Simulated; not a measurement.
# Ca2Pb6, a composed functional: a self-consistent calculation at fixed positions

Program: an electronic-structure code (development build), plane waves with its own PAW datasets. The cell is strained, with displaced atoms. It was generated, and needn't be a real material.

## Input

Lengths are in Å, energies in eV and positions fractional. Keys for the starting density, mixing and convergence are left out.

```yaml
crystal:
  lattice:
    - [5.027317, 0.009306, -4.992214]
    - [0.008129, 5.013307, -0.001177]
    - [5.020518, 0.006952, 4.985416]
  atoms:
    - { symbol: Ca, position: [0.041345, 0.987352, 0.979169] }
    - { symbol: Ca, position: [0.476844, 0.948915, 0.482382] }
    - { symbol: Pb, position: [0.245612, 0.484115, 0.734156] }
    - { symbol: Pb, position: [0.758667, 0.477144, 0.227872] }
    - { symbol: Pb, position: [0.018718, 0.997653, 0.472863] }
    - { symbol: Pb, position: [0.549591, 0.02842, 0.991435] }
    - { symbol: Pb, position: [0.271537, 0.510782, 0.261473] }
    - { symbol: Pb, position: [0.746384, 0.472938, 0.739859] }
kpoints:
  mp_grid: { grid: [3, 4, 3], shift: [0.0, 0.0, 0.0] }
magnetization:
  spin_polarized: false
scf:
  occupations: { method: fermi_dirac, width: 0.0332 }
  lower_state_search: "off"
hamiltonian:
  pseudopotentials: { kind: paw }
  xc: { exchange: rpbe, correlation: pbe }
basis:
  ecutwfc: 420
```

## Result

- Free energy: -75174.3401 eV per cell, -9396.7925 eV per atom (its zero depends on the PAW datasets)
- Energy extrapolated to zero smearing: -75174.3328 eV per cell
- Valence electrons: 104
- k-points at the start of the run: 19
- Spin: not polarised

Electrons near each atom are the smooth valence density's integral over a sphere (radii in Å: Ca 1.40, Pb 1.40). The spheres may overlap, only waves up to 11 Å⁻¹ are summed, and the values aren't ionic charges.

| Atom | Electrons |
|---|---|
| Ca 1 | 8.37 |
| Ca 2 | 8.41 |
| Pb 3 | 12.01 |
| Pb 4 | 11.99 |
| Pb 5 | 11.99 |
| Pb 6 | 12.00 |
| Pb 7 | 12.03 |
| Pb 8 | 11.98 |

Long-wave Fourier components of the smooth valence density, as its integral over the cell times exp(-iG·r), in electrons:

| h k l | d, Å | Re | Im |
|---|---|---|---|
| 1 0 0 | 7.085 | -0.63 | -1.10 |
| 0 0 1 | 7.075 | -1.05 | -1.18 |
| 1 0 1 | 5.024 | -6.19 | 6.81 |
| 0 1 0 | 5.013 | -6.68 | -2.49 |
| 1 0 -1 | 4.989 | -5.59 | 6.07 |
| 1 1 0 | 4.097 | 5.16 | -0.87 |
| 0 1 1 | 4.094 | 3.39 | -4.48 |
| 1 -1 0 | 4.087 | -2.27 | -0.81 |
| 0 1 -1 | 4.087 | -0.96 | -2.60 |
| 1 1 1 | 3.554 | -5.36 | 2.15 |
| 1 -1 1 | 3.543 | -5.15 | -3.00 |
| 2 0 0 | 3.542 | -7.54 | -5.99 |
| 0 0 2 | 3.538 | -5.22 | 2.89 |
| 1 1 -1 | 3.537 | -3.95 | 7.00 |

This state isn't known to be the ground state.
